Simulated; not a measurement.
# Lu2Pd2, PBE: a self-consistent calculation at fixed positions

Program: an electronic-structure code (development build), plane waves with its own PAW datasets. The cell is strained, with displaced atoms. It was generated, and needn't be a real material.

## Input

Lengths are in Å, energies in eV and positions fractional. Keys for the starting density, mixing and convergence are left out.

```yaml
crystal:
  lattice:
    - [3.347839, 0.094822, -3.304021]
    - [0.050963, 3.386056, -0.043859]
    - [3.580887, 0.007103, 3.537069]
  atoms:
    - { symbol: Lu, position: [0.982256, 0.985439, 0.995971] }
    - { symbol: Lu, position: [0.486172, 0.994722, 0.505718] }
    - { symbol: Pd, position: [0.974824, 0.523019, 0.508902] }
    - { symbol: Pd, position: [0.519078, 0.50851, 0.007801] }
kpoints:
  mp_grid: { grid: [4, 5, 4], shift: [0.0, 0.0, 0.5] }
magnetization:
  spin_polarized: false
scf:
  occupations: { method: fermi_dirac }
  lower_state_search: "off"
hamiltonian:
  pseudopotentials: { kind: paw }
  xc: pbe
basis:
  ecutwfc: 420
```

## Result

- Free energy: -43413.9942 eV per cell, -10853.4985 eV per atom (its zero depends on the PAW datasets)
- Energy extrapolated to zero smearing: -43413.9503 eV per cell
- Valence electrons: 86
- k-points at the start of the run: 40
- Spin: not polarised

Electrons near each atom are the smooth valence density's integral over a sphere (radii in Å: Lu 1.40, Pd 1.40). The spheres may overlap, only waves up to 11 Å⁻¹ are summed, and the values aren't ionic charges.

| Atom | Electrons |
|---|---|
| Lu 1 | 22.94 |
| Lu 2 | 22.92 |
| Pd 3 | 17.35 |
| Pd 4 | 17.36 |

Long-wave Fourier components of the smooth valence density, as its integral over the cell times exp(-iG·r), in electrons:

| h k l | d, Å | Re | Im |
|---|---|---|---|
| 0 0 1 | 5.033 | 0.01 | 1.42 |
| 1 0 0 | 4.700 | -0.13 | 4.69 |
| 1 0 1 | 3.457 | 11.2 | 4.34 |
| 1 0 -1 | 3.414 | 11.3 | 2.03 |
| 0 1 0 | 3.384 | 11.2 | 4.83 |
| 0 1 1 | 2.812 | -0.28 | 0.89 |
| 0 1 -1 | 2.805 | -0.04 | -0.98 |
| 1 1 0 | 2.800 | -0.38 | -0.68 |
| 1 -1 0 | 2.696 | 0.48 | -4.41 |
| 0 0 2 | 2.516 | 50.2 | -2.39 |
| 1 1 1 | 2.457 | 48.6 | 2.12 |
| 1 1 -1 | 2.437 | 48.4 | 4.43 |
| 1 -1 1 | 2.382 | 47.5 | 2.13 |
| 1 -1 -1 | 2.371 | 47.1 | 4.32 |

This state isn't known to be the ground state.
